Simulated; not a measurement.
# Ce3SiBr3, PBE: a self-consistent calculation at fixed positions

Program: an electronic-structure code (development build), plane waves with its own PAW datasets. The cell is a known structure type with other elements put in, then strained and with its atoms displaced. It was generated, and needn't be a real material.

## Input

Lengths are in Å, energies in eV and positions fractional. Keys for the starting density, mixing and convergence are left out.

```yaml
crystal:
  lattice:
    - [5.803089, -0.000719, -0.004254]
    - [-0.000719, 5.825514, 0.013057]
    - [-0.004254, 0.013057, 5.793162]
  atoms:
    - { symbol: Ce, position: [0.492118, 0.509792, 0.015277] }
    - { symbol: Ce, position: [0.9919, 0.510535, 0.480362] }
    - { symbol: Ce, position: [0.514831, 0.00309, 0.525349] }
    - { symbol: Si, position: [0.5024, 0.472207, 0.512577] }
    - { symbol: Br, position: [0.506269, 0.999232, 0.988543] }
    - { symbol: Br, position: [0.008851, 0.497931, 0.983756] }
    - { symbol: Br, position: [0.997244, 0.003576, 0.513527] }
kpoints:
  mp_grid: { grid: [3, 3, 3], shift: [0.0, 0.5, 0.0] }
magnetization:
  spin_polarized: false
scf:
  occupations: { method: fermi_dirac }
  lower_state_search: "off"
hamiltonian:
  pseudopotentials: { kind: paw }
  xc: pbe
basis:
  ecutwfc: 420
```

## Result

- Free energy: -28720.5090 eV per cell, -4102.9299 eV per atom (its zero depends on the PAW datasets)
- Energy extrapolated to zero smearing: -28720.1560 eV per cell
- Valence electrons: 61
- k-points at the start of the run: 14
- Spin: not polarised

Electrons near each atom are the smooth valence density's integral over a sphere (radii in Å: Ce 1.40, Si 1.40, Br 1.40). The spheres may overlap, only waves up to 11 Å⁻¹ are summed, and the values aren't ionic charges.

| Atom | Electrons |
|---|---|
| Ce 1 | 9.43 |
| Ce 2 | 9.42 |
| Ce 3 | 9.47 |
| Si 4 | 3.45 |
| Br 5 | 6.25 |
| Br 6 | 6.23 |
| Br 7 | 6.23 |

Long-wave Fourier components of the smooth valence density, as its integral over the cell times exp(-iG·r), in electrons:

| h k l | d, Å | Re | Im |
|---|---|---|---|
| 0 1 0 | 5.825 | -6.57 | 0.28 |
| 1 0 0 | 5.803 | -6.62 | 0.92 |
| 0 0 1 | 5.793 | -6.51 | 1.14 |
| 0 1 1 | 4.117 | -8.78 | 3.28 |
| 1 -1 0 | 4.112 | -8.99 | 0.74 |
| 1 1 0 | 4.111 | -8.96 | 1.48 |
| 1 0 -1 | 4.103 | -8.88 | -0.56 |
| 0 1 -1 | 4.098 | -9.07 | -2.17 |
| 1 0 1 | 4.097 | -9.06 | -2.52 |
| 1 -1 -1 | 3.360 | 4.57 | 2.33 |
| 1 1 1 | 3.356 | 4.36 | -1.66 |
| 1 1 -1 | 3.349 | 4.62 | 0.20 |
| 1 -1 1 | 3.346 | 4.35 | 0.46 |
| 0 2 0 | 2.913 | 22.0 | -0.97 |

This state isn't known to be the ground state.
